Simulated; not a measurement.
# Lu5Sb2RbFe, PBE: a self-consistent calculation at fixed positions

Program: an electronic-structure code (development build), plane waves with its own PAW datasets. The cell is a crystal's, with a point defect. It was generated, and needn't be a real material.

## Input

Lengths are in Å, energies in eV and positions fractional. Keys for the starting density, mixing and convergence are left out.

```yaml
crystal:
  lattice:
    - [8.284842, -0.328374, 0.086139]
    - [-4.426801, 7.562685, -0.068914]
    - [0.044371, -0.015372, 4.172668]
  atoms:
    - { symbol: Lu, position: [0.61139, 0.994355, 0.480864] }
    - { symbol: Lu, position: [0.394936, 0.403695, 0.46233] }
    - { symbol: Lu, position: [0.999309, 0.604592, 0.549885] }
    - { symbol: Sb, position: [0.337027, 0.652621, 0.021606] }
    - { symbol: Sb, position: [0.673986, 0.327964, 0.996888] }
    - { symbol: Lu, position: [0.233971, 0.028425, 0.01948] }
    - { symbol: Rb, position: [0.758166, 0.763293, 0.961866] }
    - { symbol: Lu, position: [0.986677, 0.209434, 0.993394] }
    - { symbol: Fe, position: [0.015503, 0.010277, 0.445044] }
kpoints:
  mp_grid: { grid: [3, 3, 4], shift: [0.5, 0.0, 0.5] }
magnetization:
  spin_polarized: false
scf:
  occupations: { method: fermi_dirac, width: 0.1193 }
  lower_state_search: "off"
hamiltonian:
  pseudopotentials: { kind: paw }
  xc: pbe
basis:
  ecutwfc: 420
```

## Result

- Free energy: -94379.1590 eV per cell, -10486.5732 eV per atom (its zero depends on the PAW datasets)
- Energy extrapolated to zero smearing: -94378.9919 eV per cell
- Valence electrons: 180
- k-points at the start of the run: 18
- Spin: not polarised

Electrons near each atom are the smooth valence density's integral over a sphere (radii in Å: Lu 1.40, Sb 1.40, Rb 1.40, Fe 1.40). The spheres may overlap, only waves up to 11 Å⁻¹ are summed, and the values aren't ionic charges.

| Atom | Electrons |
|---|---|
| Lu 1 | 22.72 |
| Lu 2 | 22.74 |
| Lu 3 | 22.68 |
| Sb 4 | 13.18 |
| Sb 5 | 13.18 |
| Lu 6 | 22.95 |
| Rb 7 | 7.64 |
| Lu 8 | 22.89 |
| Fe 9 | 15.65 |

Long-wave Fourier components of the smooth valence density, as its integral over the cell times exp(-iG·r), in electrons:

| h k l | d, Å | Re | Im |
|---|---|---|---|
| 1 -1 0 | 7.463 | 7.76 | 4.18 |
| 0 1 0 | 7.381 | 16.0 | -19.0 |
| 1 0 0 | 6.984 | 14.7 | -13.6 |
| 1 -2 0 | 4.381 | 0.53 | 25.7 |
| 0 0 1 | 4.172 | -3.13 | -7.10 |
| 2 -1 0 | 4.132 | -9.44 | -31.7 |
| 1 1 0 | 4.090 | 9.27 | 3.74 |
| 2 -2 0 | 3.732 | -1.61 | -0.55 |
| 0 2 0 | 3.691 | 29.8 | -17.2 |
| 1 -1 1 | 3.676 | 5.01 | -11.1 |
| 0 1 -1 | 3.641 | 17.4 | -8.93 |
| 0 1 1 | 3.623 | 5.78 | -26.6 |
| 1 -1 -1 | 3.608 | -2.26 | 9.97 |
| 1 0 1 | 3.605 | 3.22 | -3.42 |

This state isn't known to be the ground state.
